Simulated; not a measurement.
# Pt2F8, PBE: a self-consistent calculation at fixed positions

Program: an electronic-structure code (development build), plane waves with its own PAW datasets. The cell is strained, with displaced atoms. It was generated, and needn't be a real material. It carries a charge of -2 e.

## Input

Lengths are in Å, energies in eV and positions fractional. Keys for the starting density, mixing and convergence are left out.

```yaml
crystal:
  lattice:
    - [-0.011597, 4.615326, 2.84198]
    - [0.009423, -4.641118, 2.883901]
    - [4.76825, 0.00204, -2.864766]
  atoms:
    - { symbol: Pt, position: [0.994401, 0.982976, 0.009035] }
    - { symbol: Pt, position: [0.773496, 0.261799, 0.505953] }
    - { symbol: F, position: [0.271896, 0.995073, 0.302381] }
    - { symbol: F, position: [0.681411, 0.963595, 0.679895] }
    - { symbol: F, position: [0.710711, 0.949477, 0.181974] }
    - { symbol: F, position: [0.752221, 0.533016, 0.806997] }
    - { symbol: F, position: [0.77407, 0.489975, 0.316566] }
    - { symbol: F, position: [0.182864, 0.455858, 0.671428] }
    - { symbol: F, position: [0.200276, 0.415675, 0.182065] }
    - { symbol: F, position: [0.229547, 0.013838, 0.808538] }
kpoints:
  mp_grid: { grid: [4, 4, 4], shift: [0.0, 0.0, 0.5] }
magnetization:
  spin_polarized: false
scf:
  occupations: { method: fermi_dirac }
  lower_state_search: "off"
hamiltonian:
  pseudopotentials: { kind: paw }
  xc: pbe
total_charge: -2
basis:
  ecutwfc: 420
```

## Result

- Free energy: -31487.3891 eV per cell, -3148.7389 eV per atom (its zero depends on the PAW datasets)
- Energy extrapolated to zero smearing: -31487.3016 eV per cell
- Valence electrons: 94
- k-points at the start of the run: 32
- Spin: not polarised

Electrons near each atom are the smooth valence density's integral over a sphere (radii in Å: Pt 1.40, F 0.96). The spheres may overlap, only waves up to 11 Å⁻¹ are summed, and the values aren't ionic charges.

| Atom | Electrons |
|---|---|
| Pt 1 | 17.98 |
| Pt 2 | 18.09 |
| F 3 | 6.83 |
| F 4 | 6.75 |
| F 5 | 6.83 |
| F 6 | 6.82 |
| F 7 | 6.81 |
| F 8 | 6.86 |
| F 9 | 6.78 |
| F 10 | 6.78 |

Long-wave Fourier components of the smooth valence density, as the integral over the cell of the density times exp(-iG·r), in electrons:

| h k l | d, Å | Re | Im |
|---|---|---|---|
| 0 0 1 | 4.767 | -0.60 | -0.42 |
| 1 -1 0 | 4.628 | -0.21 | 0.17 |
| 0 1 0 | 4.354 | 13.2 | -13.2 |
| 0 1 -1 | 4.348 | 16.9 | 16.2 |
| 1 0 -1 | 4.328 | 12.6 | -12.9 |
| 1 0 0 | 4.317 | 17.0 | 14.0 |
| 1 -1 -1 | 3.328 | 26.2 | -1.80 |
| 1 -1 1 | 3.313 | 26.5 | -2.12 |
| 1 1 -1 | 2.863 | 0.28 | 3.35 |
| 0 1 1 | 2.667 | 10.1 | 9.77 |
| 0 1 -2 | 2.663 | 9.28 | -6.60 |
| 1 0 -2 | 2.662 | 10.5 | 10.8 |
| 1 0 1 | 2.655 | 7.81 | -9.53 |
| 1 -2 0 | 2.624 | 7.14 | -10.4 |

This state isn't known to be the ground state.
